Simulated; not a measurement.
# Mn2Cr4S8, PBE: a self-consistent calculation at fixed positions

Program: an electronic-structure code (development build), plane waves with its own PAW datasets. The cell is a crystal's, with a point defect. It was generated, and needn't be a real material.

## Input

Lengths are in Å, energies in eV and positions fractional. Keys for the starting density, mixing and convergence are left out.

```yaml
crystal:
  lattice:
    - [0.190151, 4.894371, 5.08513]
    - [5.256855, 0.110853, 5.164427]
    - [5.314582, 5.031395, 0.053126]
  atoms:
    - { symbol: Mn, position: [0.010059, 0.999597, 0.99197] }
    - { symbol: Mn, position: [0.254445, 0.242206, 0.254355] }
    - { symbol: Cr, position: [0.624219, 0.618686, 0.622432] }
    - { symbol: S, position: [0.130982, 0.616989, 0.629143] }
    - { symbol: Cr, position: [0.618543, 0.624772, 0.129802] }
    - { symbol: Cr, position: [0.62958, 0.136216, 0.617062] }
    - { symbol: S, position: [0.384996, 0.383294, 0.392027] }
    - { symbol: Cr, position: [0.417866, 0.865599, 0.851047] }
    - { symbol: S, position: [0.380452, 0.391304, 0.838575] }
    - { symbol: S, position: [0.86356, 0.417775, 0.863298] }
    - { symbol: S, position: [0.833657, 0.385362, 0.388847] }
    - { symbol: S, position: [0.867411, 0.857588, 0.865604] }
    - { symbol: S, position: [0.386735, 0.836426, 0.385002] }
    - { symbol: S, position: [0.865333, 0.868352, 0.408114] }
kpoints:
  mp_grid: { grid: [3, 3, 3], shift: [0.0, 0.0, 0.5] }
magnetization:
  spin_polarized: false
scf:
  occupations: { method: fermi_dirac }
  lower_state_search: "off"
hamiltonian:
  pseudopotentials: { kind: paw }
  xc: pbe
basis:
  ecutwfc: 420
```

## Result

- Free energy: -28520.5407 eV per cell, -2037.1815 eV per atom (its zero depends on the PAW datasets)
- Energy extrapolated to zero smearing: -28520.1322 eV per cell
- Valence electrons: 134
- k-points at the start of the run: 14
- Spin: not polarised

Electrons near each atom are the smooth valence density's integral over a sphere (radii in Å: Mn 1.40, Cr 1.40, S 1.32). The spheres may overlap, only waves up to 11 Å⁻¹ are summed, and the values aren't ionic charges.

| Atom | Electrons |
|---|---|
| Mn 1 | 14.30 |
| Mn 2 | 14.25 |
| Cr 3 | 13.47 |
| S 4 | 5.37 |
| Cr 5 | 13.49 |
| Cr 6 | 13.56 |
| S 7 | 5.36 |
| Cr 8 | 13.34 |
| S 9 | 5.39 |
| S 10 | 5.34 |
| S 11 | 5.45 |
| S 12 | 5.31 |
| S 13 | 5.38 |
| S 14 | 5.29 |

Long-wave Fourier components of the smooth valence density, as the integral over the cell of the density times exp(-iG·r), in electrons:

| h k l | d, Å | Re | Im |
|---|---|---|---|
| 1 1 1 | 5.977 | 1.98 | -7.18 |
| 0 0 1 | 5.900 | 1.35 | 7.99 |
| 0 1 0 | 5.805 | 2.76 | 6.49 |
| 1 0 0 | 5.688 | -19.6 | 7.59 |
| 0 1 1 | 5.184 | -0.76 | 15.4 |
| 1 1 0 | 5.097 | 0.36 | -15.9 |
| 1 0 1 | 4.903 | 0.43 | -14.4 |
| 1 2 1 | 3.683 | 23.8 | 0.73 |
| 1 1 2 | 3.653 | 23.5 | 0.47 |
| 1 0 -1 | 3.588 | 24.1 | 0.24 |
| 0 1 -1 | 3.545 | 23.2 | 1.60 |
| 2 1 1 | 3.523 | 23.6 | 0.23 |
| 1 -1 0 | 3.478 | 23.5 | 0.57 |
| 1 2 2 | 3.171 | 32.7 | -22.1 |

This state isn't known to be the ground state. Spin polarisation was switched off, and a magnetic state may lie much lower.
